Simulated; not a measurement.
# Os2V6, r2SCAN with spin-orbit coupling: a self-consistent calculation at fixed positions

Program: an electronic-structure code (development build), plane waves with its own PAW datasets. The cell is a known structure type with other elements put in, at an estimated volume. It was generated, and needn't be a real material.

## Input

Lengths are in Å, energies in eV and positions fractional. Keys for the starting density, mixing and convergence are left out.

```yaml
crystal:
  lattice:
    - [4.831364, 0.0, 0.0]
    - [0.0, 4.831364, 0.0]
    - [0.0, 0.0, 4.831364]
  atoms:
    - { symbol: Os, position: [0.0, 0.0, 0.0] }
    - { symbol: Os, position: [0.5, 0.5, 0.5] }
    - { symbol: V, position: [0.25, 0.0, 0.5] }
    - { symbol: V, position: [0.5, 0.75, 0.0] }
    - { symbol: V, position: [0.75, 0.0, 0.5] }
    - { symbol: V, position: [0.5, 0.25, 0.0] }
    - { symbol: V, position: [0.0, 0.5, 0.75] }
    - { symbol: V, position: [0.0, 0.5, 0.25] }
kpoints:
  mp_grid: { grid: [4, 4, 4], shift: [0.5, 0.5, 0.5] }
magnetization:
  noncollinear: true
  spin_orbit: true
scf:
  occupations: { method: fermi_dirac }
hamiltonian:
  pseudopotentials: { kind: paw_fr }
  xc: r2scan
basis:
  ecutwfc: 500
```

## Result

- Free energy: -40245.9848 eV per cell, -5030.7481 eV per atom (its zero depends on the PAW datasets)
- Energy extrapolated to zero smearing: -40245.8716 eV per cell
- Valence electrons: 110
- k-points at the start of the run: 4
- Spin: spinor wavefunctions, with every site's spin moment under 0.01 μB

Electrons near each atom are the smooth valence density's integral over a sphere (radii in Å: Os 1.40, V 1.40). The spheres may overlap, only waves up to 11 Å⁻¹ are summed, and the values aren't ionic charges.

| Atom | Electrons |
|---|---|
| Os 1 | 15.03 |
| Os 2 | 15.03 |
| V 3 | 12.47 |
| V 4 | 12.47 |
| V 5 | 12.47 |
| V 6 | 12.47 |
| V 7 | 12.47 |
| V 8 | 12.47 |

Long-wave Fourier components of the smooth valence density, as its integral over the cell times exp(-iG·r), in electrons:

| h k l | d, Å | Re | Im |
|---|---|---|---|
| 0 1 1 | 3.416 | 2.29 | 0.00 |
| 0 1 -1 | 3.416 | 2.29 | 0.00 |
| 1 0 1 | 3.416 | 2.29 | 0.00 |
| 1 0 -1 | 3.416 | 2.29 | 0.00 |
| 1 1 0 | 3.416 | 2.29 | 0.00 |
| 1 -1 0 | 3.416 | 2.29 | 0.00 |
| 0 0 2 | 2.416 | 27.8 | 0.00 |
| 0 2 0 | 2.416 | 27.8 | 0.00 |
| 2 0 0 | 2.416 | 27.8 | 0.00 |
| 0 1 2 | 2.161 | 24.6 | 0.00 |
| 0 1 -2 | 2.161 | 24.6 | 0.00 |
| 0 2 1 | 2.161 | -24.6 | 0.00 |
| 0 2 -1 | 2.161 | -24.6 | 0.00 |
| 1 0 2 | 2.161 | -24.6 | 0.00 |

This state isn't known to be the ground state.
